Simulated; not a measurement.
# K4Ag2Sb2, PBE: a self-consistent calculation at fixed positions

Program: an electronic-structure code (development build), plane waves with its own PAW datasets. The cell is strained, with displaced atoms. It was generated, and needn't be a real material.

## Input

Lengths are in Å, energies in eV and positions fractional. Keys for the starting density, mixing and convergence are left out.

```yaml
crystal:
  lattice:
    - [5.089954, 4.123675, 0.020137]
    - [4.972002, -3.975132, -0.094214]
    - [0.04456, -0.086625, -6.096943]
  atoms:
    - { symbol: K, position: [0.69744, 0.963454, 0.775759] }
    - { symbol: K, position: [0.319472, 0.027103, 0.248135] }
    - { symbol: K, position: [0.968821, 0.664642, 0.262889] }
    - { symbol: K, position: [0.034038, 0.307927, 0.745074] }
    - { symbol: Ag, position: [0.493419, 0.49613, 0.996266] }
    - { symbol: Ag, position: [0.486322, 0.495484, 0.518308] }
    - { symbol: Sb, position: [0.255515, 0.751171, 0.734854] }
    - { symbol: Sb, position: [0.767894, 0.23644, 0.237084] }
kpoints:
  mp_grid: { grid: [3, 3, 3], shift: [0.5, 0.5, 0.0] }
magnetization:
  spin_polarized: false
scf:
  occupations: { method: fermi_dirac }
  lower_state_search: "off"
hamiltonian:
  pseudopotentials: { kind: paw }
  xc: pbe
basis:
  ecutwfc: 420
```

## Result

- Free energy: -34303.6625 eV per cell, -4287.9578 eV per atom (its zero depends on the PAW datasets)
- Energy extrapolated to zero smearing: -34303.6620 eV per cell
- Valence electrons: 104
- k-points at the start of the run: 14
- Spin: not polarised

Electrons near each atom are the smooth valence density's integral over a sphere (radii in Å: K 1.40, Ag 1.40, Sb 1.40). The spheres may overlap, only waves up to 11 Å⁻¹ are summed, and the values aren't ionic charges.

| Atom | Electrons |
|---|---|
| K 1 | 7.86 |
| K 2 | 7.85 |
| K 3 | 7.86 |
| K 4 | 7.86 |
| Ag 5 | 18.20 |
| Ag 6 | 18.19 |
| Sb 7 | 13.39 |
| Sb 8 | 13.24 |

Long-wave Fourier components of the smooth valence density, as the integral over the cell of the density times exp(-iG·r), in electrons:

| h k l | d, Å | Re | Im |
|---|---|---|---|
| 1 0 0 | 6.399 | -24.1 | -2.08 |
| 0 1 0 | 6.216 | -24.8 | -1.00 |
| 0 0 1 | 6.095 | 0.38 | 2.24 |
| 1 1 0 | 5.029 | 40.9 | 1.61 |
| 1 0 -1 | 4.442 | -15.0 | 6.79 |
| 0 1 1 | 4.422 | -12.5 | -4.23 |
| 1 0 1 | 4.385 | 12.7 | 0.41 |
| 0 1 -1 | 4.285 | 15.0 | 0.19 |
| 1 -1 0 | 4.047 | 2.62 | 4.10 |
| 1 1 1 | 3.908 | -0.68 | 2.92 |
| 1 1 -1 | 3.850 | 0.42 | -3.13 |
| 1 -1 -1 | 3.417 | 20.4 | -3.02 |
| 1 -1 1 | 3.328 | -19.4 | 4.25 |
| 2 0 0 | 3.199 | 9.86 | 6.73 |

This state isn't known to be the ground state.
